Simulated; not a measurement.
# Al11Mn4, r2SCAN: a self-consistent calculation at fixed positions

Program: an electronic-structure code (development build), plane waves with its own PAW datasets. The cell is disordered. It was generated, and needn't be a real material.

## Input

Lengths are in Å, energies in eV and positions fractional. Keys for the starting density, mixing and convergence are left out.

```yaml
crystal:
  lattice:
    - [5.915277, 0.156865, -0.889306]
    - [0.24083, 6.774647, -0.974313]
    - [0.305583, 0.807398, 5.880042]
  atoms:
    - { symbol: Al, position: [0.411461, 0.773112, 0.489133] }
    - { symbol: Al, position: [0.81003, 0.159889, 0.695911] }
    - { symbol: Al, position: [0.539718, 0.388052, 0.454015] }
    - { symbol: Al, position: [0.145414, 0.282788, 0.911373] }
    - { symbol: Al, position: [0.953775, 0.911736, 0.42513] }
    - { symbol: Mn, position: [0.429499, 0.538716, 0.835896] }
    - { symbol: Mn, position: [0.78496, 0.291617, 0.124468] }
    - { symbol: Al, position: [0.131662, 0.841449, 0.816858] }
    - { symbol: Al, position: [0.995361, 0.433476, 0.536974] }
    - { symbol: Al, position: [0.856863, 0.593206, 0.879755] }
    - { symbol: Al, position: [0.42491, 0.064529, 0.732975] }
    - { symbol: Mn, position: [0.265245, 0.127217, 0.310038] }
    - { symbol: Mn, position: [0.185261, 0.565753, 0.199808] }
    - { symbol: Al, position: [0.742871, 0.930902, 0.0043] }
    - { symbol: Al, position: [0.722588, 0.64976, 0.263626] }
kpoints:
  mp_grid: { grid: [3, 3, 3], shift: [0.5, 0.5, 0.0] }
magnetization:
  spin_polarized: false
scf:
  occupations: { method: fermi_dirac }
  lower_state_search: "off"
hamiltonian:
  pseudopotentials: { kind: paw }
  xc: r2scan
basis:
  ecutwfc: 500
```

## Result

- Free energy: -21549.2148 eV per cell, -1436.6143 eV per atom (its zero depends on the PAW datasets)
- Energy extrapolated to zero smearing: -21548.9113 eV per cell
- Valence electrons: 93
- k-points at the start of the run: 14
- Spin: not polarised

Electrons near each atom are the smooth valence density's integral over a sphere (radii in Å: Al 1.40, Mn 1.40). The spheres may overlap, only waves up to 11 Å⁻¹ are summed, and the values aren't ionic charges.

| Atom | Electrons |
|---|---|
| Al 1 | 2.33 |
| Al 2 | 2.50 |
| Al 3 | 2.34 |
| Al 4 | 2.47 |
| Al 5 | 2.23 |
| Mn 6 | 14.38 |
| Mn 7 | 14.41 |
| Al 8 | 2.28 |
| Al 9 | 2.31 |
| Al 10 | 2.48 |
| Al 11 | 2.40 |
| Mn 12 | 14.26 |
| Mn 13 | 14.42 |
| Al 14 | 2.36 |
| Al 15 | 2.51 |

Long-wave Fourier components of the smooth valence density, as its integral over the cell times exp(-iG·r), in electrons:

| h k l | d, Å | Re | Im |
|---|---|---|---|
| 0 1 0 | 6.826 | -18.8 | -12.5 |
| 1 0 0 | 5.938 | -2.58 | -15.0 |
| 0 0 1 | 5.918 | 13.0 | -18.4 |
| 1 1 0 | 4.673 | 12.4 | 0.65 |
| 0 1 1 | 4.478 | -26.6 | -5.26 |
| 0 1 -1 | 4.464 | -1.83 | 1.31 |
| 1 0 -1 | 4.400 | 7.25 | 21.0 |
| 1 -1 0 | 4.309 | -3.37 | 5.54 |
| 1 0 1 | 4.010 | -7.75 | -6.30 |
| 1 1 -1 | 3.801 | 15.4 | -6.27 |
| 1 -1 -1 | 3.604 | -0.97 | -4.80 |
| 1 1 1 | 3.547 | 12.3 | 14.5 |
| 0 2 0 | 3.413 | 7.47 | -17.9 |
| 1 -1 1 | 3.374 | -14.6 | 23.1 |

This state isn't known to be the ground state.
